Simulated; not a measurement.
# Pb4O4H4I4, a composed functional: a self-consistent calculation at fixed positions

Program: an electronic-structure code (development build), plane waves with its own PAW datasets. The cell is a known structure type with other elements put in, at an estimated volume, with no exact symmetry. It was generated, and needn't be a real material.

## Input

Lengths are in Å, energies in eV and positions fractional. Keys for the starting density, mixing and convergence are left out.

```yaml
crystal:
  lattice:
    - [7.80486047, -0.02389659, 0.00831575]
    - [-0.01286028, 4.03257774, 0.1111523]
    - [0.01112974, 0.27644541, 10.28211518]
  atoms:
    - { symbol: Pb, position: [0.822562, 0.249701, 0.580258] }
    - { symbol: Pb, position: [0.681127, 0.759394, 0.078825] }
    - { symbol: Pb, position: [0.318987, 0.24233, 0.916384] }
    - { symbol: Pb, position: [0.182393, 0.754799, 0.418577] }
    - { symbol: O, position: [0.882669, 0.753474, 0.475237] }
    - { symbol: O, position: [0.619295, 0.250068, 0.97548] }
    - { symbol: O, position: [0.380575, 0.751693, 0.025468] }
    - { symbol: O, position: [0.120395, 0.24058, 0.5271] }
    - { symbol: H, position: [0.763705, 0.752987, 0.410567] }
    - { symbol: H, position: [0.742734, 0.250599, 0.911209] }
    - { symbol: H, position: [0.256849, 0.75742, 0.091651] }
    - { symbol: H, position: [0.237406, 0.245024, 0.587118] }
    - { symbol: I, position: [0.548216, 0.25272, 0.320896] }
    - { symbol: I, position: [0.947949, 0.745622, 0.821035] }
    - { symbol: I, position: [0.045491, 0.247372, 0.180026] }
    - { symbol: I, position: [0.452446, 0.75086, 0.67855] }
kpoints:
  mp_grid: { grid: [3, 5, 2], shift: [0.0, 0.0, 0.0] }
magnetization:
  spin_polarized: false
scf:
  occupations: { method: fermi_dirac }
  lower_state_search: "off"
hamiltonian:
  pseudopotentials: { kind: paw }
  xc: { exchange: rpbe, correlation: lyp }
basis:
  ecutwfc: 420
```

## Result

- Free energy: -80041.3332 eV per cell, -5002.5833 eV per atom (its zero depends on the PAW datasets)
- Energy extrapolated to zero smearing: -80041.3332 eV per cell
- Valence electrons: 152
- k-points at the start of the run: 16
- Spin: not polarised

Electrons near each atom are the smooth valence density's integral over a sphere (radii in Å: Pb 1.40, O 0.95, H 0.66, I 1.40). The spheres may overlap, only waves up to 11 Å⁻¹ are summed, and the values aren't ionic charges.

| Atom | Electrons |
|---|---|
| Pb 1 | 11.91 |
| Pb 2 | 11.92 |
| Pb 3 | 11.90 |
| Pb 4 | 11.90 |
| O 5 | 5.73 |
| O 6 | 5.71 |
| O 7 | 5.70 |
| O 8 | 5.75 |
| H 9 | 0.72 |
| H 10 | 0.69 |
| H 11 | 0.67 |
| H 12 | 0.78 |
| I 13 | 15.17 |
| I 14 | 15.17 |
| I 15 | 15.16 |
| I 16 | 15.17 |

Long-wave Fourier components of the smooth valence density, as its integral over the cell times exp(-iG·r), in electrons:

| h k l | d, Å | Re | Im |
|---|---|---|---|
| 0 0 1 | 10.271 | -0.15 | 0.21 |
| 1 0 0 | 7.805 | 0.18 | 0.43 |
| 1 0 1 | 6.221 | -9.36 | 0.47 |
| 1 0 -1 | 6.207 | -9.25 | 0.74 |
| 0 0 2 | 5.135 | 9.54 | 0.25 |
| 1 0 2 | 4.295 | 11.5 | -0.19 |
| 1 0 -2 | 4.285 | -11.5 | 0.48 |
| 0 1 0 | 4.028 | 1.54 | 0.00 |
| 2 0 0 | 3.902 | 15.3 | 1.11 |
| 0 1 1 | 3.821 | -21.2 | -0.20 |
| 0 1 -1 | 3.683 | 21.1 | 0.55 |
| 2 0 1 | 3.651 | -34.6 | -0.45 |
| 2 0 -1 | 3.645 | 33.8 | 0.39 |
| 1 -1 0 | 3.589 | 0.15 | -0.25 |

This state isn't known to be the ground state.
